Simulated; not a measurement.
# H4O4Pb4Br4, r2SCAN: a self-consistent calculation at fixed positions

Program: an electronic-structure code (development build), plane waves with its own PAW datasets. The cell is strained, with displaced atoms. It was generated, and needn't be a real material.

## Input

Lengths are in Å, energies in eV and positions fractional. Keys for the starting density, mixing and convergence are left out.

```yaml
crystal:
  lattice:
    - [7.337119, -0.034996, -0.108799]
    - [-0.019358, 4.005702, -0.018263]
    - [-0.147523, -0.044769, 9.961063]
  atoms:
    - { symbol: H, position: [0.300963, 0.250495, 0.382678] }
    - { symbol: H, position: [0.204993, 0.743355, 0.882908] }
    - { symbol: H, position: [0.796391, 0.250806, 0.114765] }
    - { symbol: H, position: [0.704187, 0.745492, 0.618293] }
    - { symbol: O, position: [0.377367, 0.252654, 0.458352] }
    - { symbol: O, position: [0.121024, 0.748595, 0.963473] }
    - { symbol: O, position: [0.878253, 0.256787, 0.037303] }
    - { symbol: O, position: [0.622286, 0.75337, 0.534089] }
    - { symbol: Pb, position: [0.190801, 0.248234, 0.08445] }
    - { symbol: Pb, position: [0.310071, 0.752984, 0.58519] }
    - { symbol: Pb, position: [0.692474, 0.256832, 0.412184] }
    - { symbol: Pb, position: [0.811416, 0.738396, 0.917304] }
    - { symbol: Br, position: [0.055771, 0.753795, 0.323879] }
    - { symbol: Br, position: [0.44711, 0.258287, 0.824308] }
    - { symbol: Br, position: [0.553357, 0.757181, 0.17896] }
    - { symbol: Br, position: [0.946579, 0.247887, 0.679804] }
kpoints:
  mp_grid: { grid: [3, 5, 2], shift: [0.5, 0.5, 0.5] }
magnetization:
  spin_polarized: false
scf:
  occupations: { method: fermi_dirac }
  lower_state_search: "off"
hamiltonian:
  pseudopotentials: { kind: paw }
  xc: r2scan
basis:
  ecutwfc: 500
```

## Result

- Free energy: -61201.0009 eV per cell, -3825.0626 eV per atom (its zero depends on the PAW datasets)
- Energy extrapolated to zero smearing: -61201.0009 eV per cell
- Valence electrons: 112
- k-points at the start of the run: 15
- Spin: not polarised

Electrons near each atom are the smooth valence density's integral over a sphere (radii in Å: H 0.66, O 0.95, Pb 1.40, Br 1.40). The spheres may overlap, only waves up to 11 Å⁻¹ are summed, and the values aren't ionic charges.

| Atom | Electrons |
|---|---|
| H 1 | 1.17 |
| H 2 | 0.91 |
| H 3 | 0.99 |
| H 4 | 0.93 |
| O 5 | 5.90 |
| O 6 | 5.83 |
| O 7 | 5.86 |
| O 8 | 5.82 |
| Pb 9 | 11.86 |
| Pb 10 | 11.83 |
| Pb 11 | 11.84 |
| Pb 12 | 11.87 |
| Br 13 | 6.10 |
| Br 14 | 6.10 |
| Br 15 | 6.10 |
| Br 16 | 6.10 |

Long-wave Fourier components of the smooth valence density, as its integral over the cell times exp(-iG·r), in electrons:

| h k l | d, Å | Re | Im |
|---|---|---|---|
| 0 0 1 | 9.957 | 0.30 | -0.59 |
| 1 0 0 | 7.334 | 0.19 | -0.04 |
| 1 0 -1 | 5.991 | 21.3 | -0.23 |
| 1 0 1 | 5.823 | 21.6 | 0.39 |
| 0 0 2 | 4.979 | 27.6 | 0.76 |
| 1 0 -2 | 4.177 | 18.2 | 0.24 |
| 1 0 2 | 4.064 | -17.3 | -0.23 |
| 0 1 0 | 4.005 | -0.96 | -0.03 |
| 0 1 -1 | 3.728 | 9.56 | 0.16 |
| 0 1 1 | 3.704 | -10.9 | -0.64 |
| 2 0 0 | 3.667 | -15.1 | 0.35 |
| 1 -1 0 | 3.530 | -0.25 | -1.00 |
| 1 1 0 | 3.501 | -0.11 | -1.03 |
| 2 0 -1 | 3.475 | 14.8 | -0.29 |

This state isn't known to be the ground state.
